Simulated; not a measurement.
# Pt3BPr, PBE: a self-consistent calculation at fixed positions

Program: an electronic-structure code (development build), plane waves with its own PAW datasets. The cell is strained, with displaced atoms. It was generated, and needn't be a real material.

## Input

Lengths are in Å, energies in eV and positions fractional. Keys for the starting density, mixing and convergence are left out.

```yaml
crystal:
  lattice:
    - [4.052262, -0.009988, -0.010807]
    - [-0.009988, 4.014112, 0.004911]
    - [-0.01369, 0.006222, 5.145738]
  atoms:
    - { symbol: Pt, position: [0.980409, 0.503833, 0.495176] }
    - { symbol: Pt, position: [0.521678, 0.999043, 0.505959] }
    - { symbol: B, position: [0.507228, 0.491348, 0.680817] }
    - { symbol: Pr, position: [0.023886, 0.989813, 0.979854] }
    - { symbol: Pt, position: [0.436298, 0.512585, 0.126978] }
kpoints:
  mp_grid: { grid: [5, 5, 4], shift: [0.5, 0.0, 0.0] }
magnetization:
  spin_polarized: false
scf:
  occupations: { method: fermi_dirac }
  lower_state_search: "off"
hamiltonian:
  pseudopotentials: { kind: paw }
  xc: pbe
basis:
  ecutwfc: 420
```

## Result

- Free energy: -44662.8409 eV per cell, -8932.5682 eV per atom (its zero depends on the PAW datasets)
- Energy extrapolated to zero smearing: -44662.6277 eV per cell
- Valence electrons: 70
- k-points at the start of the run: 51
- Spin: not polarised

Electrons near each atom are the smooth valence density's integral over a sphere (radii in Å: Pt 1.40, B 1.15, Pr 1.40). The spheres may overlap, only waves up to 11 Å⁻¹ are summed, and the values aren't ionic charges.

| Atom | Electrons |
|---|---|
| Pt 1 | 17.14 |
| Pt 2 | 17.13 |
| B 3 | 2.92 |
| Pr 4 | 10.51 |
| Pt 5 | 17.19 |

Long-wave Fourier components of the smooth valence density, as its integral over the cell times exp(-iG·r), in electrons:

| h k l | d, Å | Re | Im |
|---|---|---|---|
| 0 0 1 | 5.146 | -11.1 | -7.34 |
| 1 0 0 | 4.052 | -6.49 | -2.90 |
| 0 1 0 | 4.014 | -7.46 | 1.87 |
| 1 0 -1 | 3.192 | 2.26 | -13.2 |
| 1 0 1 | 3.175 | -4.10 | -0.91 |
| 0 1 1 | 3.169 | -0.80 | 9.03 |
| 0 1 -1 | 3.161 | -2.16 | -7.57 |
| 1 -1 0 | 2.859 | -5.03 | 3.48 |
| 1 1 0 | 2.845 | -4.35 | 3.14 |
| 0 0 2 | 2.573 | 21.7 | -9.12 |
| 1 -1 -1 | 2.505 | 23.7 | 6.50 |
| 1 -1 1 | 2.493 | 29.6 | -2.24 |
| 1 1 -1 | 2.492 | 25.1 | 6.09 |
| 1 1 1 | 2.487 | 29.0 | -3.37 |

This state isn't known to be the ground state.
